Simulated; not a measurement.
# N2Ti2I2, a composed functional: a self-consistent calculation at fixed positions

Program: an electronic-structure code (development build), plane waves with its own PAW datasets. The cell is a slab in vacuum. It was generated, and needn't be a real material.

## Input

Lengths are in Å, energies in eV and positions fractional. Keys for the starting density, mixing and convergence are left out.

```yaml
crystal:
  lattice:
    - [3.591735, 0.0, 0.0]
    - [-0.133246, 9.099117, 0.0]
    - [0.0, 0.0, 19.19330173]
  atoms:
    - { symbol: "N", position: [0.955962, 0.976799, 0.54680049] }
    - { symbol: "N", position: [0.519164, 0.025424, 0.44821614] }
    - { symbol: Ti, position: [0.507552, 0.081328, 0.55713717] }
    - { symbol: Ti, position: [0.011782, 0.903831, 0.44385689] }
    - { symbol: I, position: [0.992881, 0.319764, 0.54923719] }
    - { symbol: I, position: [0.48055, 0.687283, 0.44286283] }
kpoints:
  mp_grid: { grid: [5, 2, 1], shift: [0.5, 0.0, 0.0] }
magnetization:
  spin_polarized: false
scf:
  occupations: { method: cold, width: 0.0852 }
  lower_state_search: "off"
hamiltonian:
  pseudopotentials: { kind: paw }
  xc: { exchange: { rpbe: 0.45, b88: 0.55 }, correlation: lyp }
efield:
  axis: 3
  dipole_correction: true
  amplitude: 0.064
basis:
  ecutwfc: 420
```

## Result

- Free energy: -20836.0274 eV per cell, -3472.6712 eV per atom (its zero depends on the PAW datasets)
- Energy extrapolated to zero smearing: -20836.0274 eV per cell
- Valence electrons: 68
- k-points at the start of the run: 6
- Spin: not polarised

Electrons near each atom are the smooth valence density's integral over a sphere (radii in Å: N 1.02, Ti 1.40, I 1.40). The spheres may overlap, only waves up to 11 Å⁻¹ are summed, and the values aren't ionic charges.

| Atom | Electrons |
|---|---|
| N 1 | 4.80 |
| N 2 | 4.69 |
| Ti 3 | 11.07 |
| Ti 4 | 11.01 |
| I 5 | 15.14 |
| I 6 | 15.21 |

Long-wave Fourier components of the smooth valence density, as the integral over the cell of the density times exp(-iG·r), in electrons:

| h k l | d, Å | Re | Im |
|---|---|---|---|
| 0 0 1 | 19.193 | -63.2 | -0.88 |
| 0 0 2 | 9.597 | 50.1 | 1.41 |
| 0 1 0 | 9.099 | 15.5 | 1.05 |
| 0 1 1 | 8.222 | -1.56 | -0.60 |
| 0 1 -1 | 8.222 | -27.3 | -0.91 |
| 0 1 2 | 6.603 | -11.7 | -0.25 |
| 0 1 -2 | 6.603 | 34.8 | 0.22 |
| 0 0 3 | 6.398 | -31.7 | -1.37 |
| 0 1 3 | 5.234 | 22.0 | 1.20 |
| 0 1 -3 | 5.234 | -36.8 | 0.81 |
| 0 0 4 | 4.798 | 12.0 | 0.76 |
| 0 2 0 | 4.550 | -1.66 | 1.46 |
| 0 2 1 | 4.427 | -0.16 | -0.41 |
| 0 2 -1 | 4.427 | 3.10 | -2.66 |

This state isn't known to be the ground state.
